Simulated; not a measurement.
# S4Ba2Fe2, r2SCAN +U: a self-consistent calculation at fixed positions

Program: an electronic-structure code (development build), plane waves with its own PAW datasets. The cell is a known structure type with other elements put in, then strained and with its atoms displaced. It was generated, and needn't be a real material.

## Input

Lengths are in Å, energies in eV and positions fractional. Keys for the starting density, mixing and convergence are left out.

```yaml
crystal:
  lattice:
    - [4.355437, 0.010639, 0.000295]
    - [0.010639, 4.347556, 0.008538]
    - [0.000591, 0.01714, 8.713065]
  atoms:
    - { symbol: S, position: [0.729753, 0.216798, 0.479652], spin: 0.0 }
    - { symbol: S, position: [0.24275, 0.759224, 0.480405], spin: 0.0 }
    - { symbol: S, position: [0.26676, 0.275121, 0.172927], spin: 0.0 }
    - { symbol: S, position: [0.784992, 0.788866, 0.847303], spin: 0.0 }
    - { symbol: Ba, position: [0.272178, 0.292997, 0.809146], spin: 0.0 }
    - { symbol: Ba, position: [0.748362, 0.724387, 0.193063], spin: 0.0 }
    - { symbol: Fe, position: [0.198098, 0.276181, 0.434342], spin: 4.0 }
    - { symbol: Fe, position: [0.762001, 0.728525, 0.5604], spin: -4.0 }
kpoints:
  mp_grid: { grid: [4, 4, 2], shift: [0.5, 0.5, 0.0] }
magnetization:
  spin_polarized: true
scf:
  occupations: { method: fermi_dirac, width: 0.017 }
hamiltonian:
  pseudopotentials: { kind: paw }
  xc: r2scan
  hubbard:
    projectors: all-electron-ortho-atomic
    sites: [{ species: Fe, l: d, u_eff: 5.56 }]
basis:
  ecutwfc: 500
```

## Result

- Free energy: -24529.5109 eV per cell, -3066.1889 eV per atom (its zero depends on the PAW datasets)
- Energy extrapolated to zero smearing: -24529.5109 eV per cell
- Valence electrons: 76
- k-points at the start of the run: 16
- Spin: collinear
- Total spin moment of the cell: about 0.0 μB

Electrons near each atom are the smooth valence density's integral over a sphere (radii in Å: S 1.32, Ba 1.40, Fe 1.40). The spheres may overlap, only waves up to 11 Å⁻¹ are summed, and the values aren't ionic charges. The spin moments are the program's own, from other spheres that don't overlap.

| Atom | Electrons | Spin moment, μB |
|---|---|---|
| S 1 | 5.90 | 0.00 |
| S 2 | 5.89 | 0.03 |
| S 3 | 5.52 | 0.02 |
| S 4 | 5.44 | -0.01 |
| Ba 5 | 7.39 | 0.01 |
| Ba 6 | 7.43 | -0.01 |
| Fe 7 | 16.15 | 3.21 |
| Fe 8 | 15.71 | -3.36 |

Long-wave Fourier components of the smooth valence density, as its integral over the cell times exp(-iG·r), in electrons:

| h k l | d, Å | Re | Im |
|---|---|---|---|
| 0 0 1 | 8.713 | -27.0 | -2.30 |
| 0 0 2 | 4.356 | 14.3 | 3.25 |
| 1 0 0 | 4.355 | 4.58 | 0.56 |
| 0 1 0 | 4.348 | -4.96 | 0.21 |
| 0 1 1 | 3.896 | -5.01 | 0.96 |
| 1 0 1 | 3.896 | -11.0 | -1.17 |
| 1 0 -1 | 3.896 | 2.33 | 0.47 |
| 0 1 -1 | 3.884 | 9.05 | -0.82 |
| 1 1 0 | 3.084 | -29.4 | 1.23 |
| 0 1 2 | 3.083 | 15.5 | 1.76 |
| 1 0 2 | 3.080 | 18.9 | 4.04 |
| 1 0 -2 | 3.080 | -12.4 | -1.18 |
| 0 1 -2 | 3.071 | -16.4 | 0.51 |
| 1 -1 0 | 3.069 | 28.3 | 3.12 |

This state isn't known to be the ground state.
